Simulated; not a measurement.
# La2H6, a composed functional: a self-consistent calculation at fixed positions

Program: an electronic-structure code (development build), plane waves with its own PAW datasets. The cell is a known structure type with other elements put in, at an estimated volume. It was generated, and needn't be a real material.

## Input

Lengths are in Å, energies in eV and positions fractional. Keys for the starting density, mixing and convergence are left out.

```yaml
crystal:
  lattice:
    - [4.38232, 0.0, 0.0]
    - [0.0, 4.38232, 0.0]
    - [0.0, 0.0, 4.38232]
  atoms:
    - { symbol: La, position: [0.0, 0.0, 0.0] }
    - { symbol: La, position: [0.5, 0.5, 0.5] }
    - { symbol: H, position: [0.25, 0.0, 0.5] }
    - { symbol: H, position: [0.5, 0.75, 0.0] }
    - { symbol: H, position: [0.75, 0.0, 0.5] }
    - { symbol: H, position: [0.5, 0.25, 0.0] }
    - { symbol: H, position: [0.0, 0.5, 0.75] }
    - { symbol: H, position: [0.0, 0.5, 0.25] }
kpoints:
  mp_grid: { grid: [4, 4, 4], shift: [0.5, 0.5, 0.5] }
magnetization:
  spin_polarized: false
scf:
  occupations: { method: fermi_dirac }
  lower_state_search: "off"
hamiltonian:
  pseudopotentials: { kind: paw }
  xc: { exchange: b88, correlation: pbe }
basis:
  ecutwfc: 420
```

## Result

- Free energy: -12649.1529 eV per cell, -1581.1441 eV per atom (its zero depends on the PAW datasets)
- Energy extrapolated to zero smearing: -12649.1529 eV per cell
- Valence electrons: 28
- k-points at the start of the run: 4
- Spin: not polarised

Electrons near each atom are the smooth valence density's integral over a sphere (radii in Å: La 1.40, H 0.66). The spheres may overlap, only waves up to 11 Å⁻¹ are summed, and the values aren't ionic charges.

| Atom | Electrons |
|---|---|
| La 1 | 8.21 |
| La 2 | 8.21 |
| H 3 | 0.67 |
| H 4 | 0.67 |
| H 5 | 0.67 |
| H 6 | 0.67 |
| H 7 | 0.67 |
| H 8 | 0.67 |

Long-wave Fourier components of the smooth valence density, as its integral over the cell times exp(-iG·r), in electrons:

| h k l | d, Å | Re | Im |
|---|---|---|---|
| 0 1 1 | 3.099 | 6.88 | 0.00 |
| 0 1 -1 | 3.099 | 6.88 | 0.00 |
| 1 0 1 | 3.099 | 6.88 | 0.00 |
| 1 0 -1 | 3.099 | 6.88 | 0.00 |
| 1 1 0 | 3.099 | 6.88 | 0.00 |
| 1 -1 0 | 3.099 | 6.88 | 0.00 |
| 0 0 2 | 2.191 | 5.12 | 0.00 |
| 0 2 0 | 2.191 | 5.12 | 0.00 |
| 2 0 0 | 2.191 | 5.12 | 0.00 |
| 0 1 2 | 1.960 | 1.86 | 0.00 |
| 0 1 -2 | 1.960 | 1.86 | 0.00 |
| 0 2 1 | 1.960 | -1.86 | 0.00 |
| 0 2 -1 | 1.960 | -1.86 | 0.00 |
| 1 0 2 | 1.960 | -1.86 | 0.00 |

This state isn't known to be the ground state.
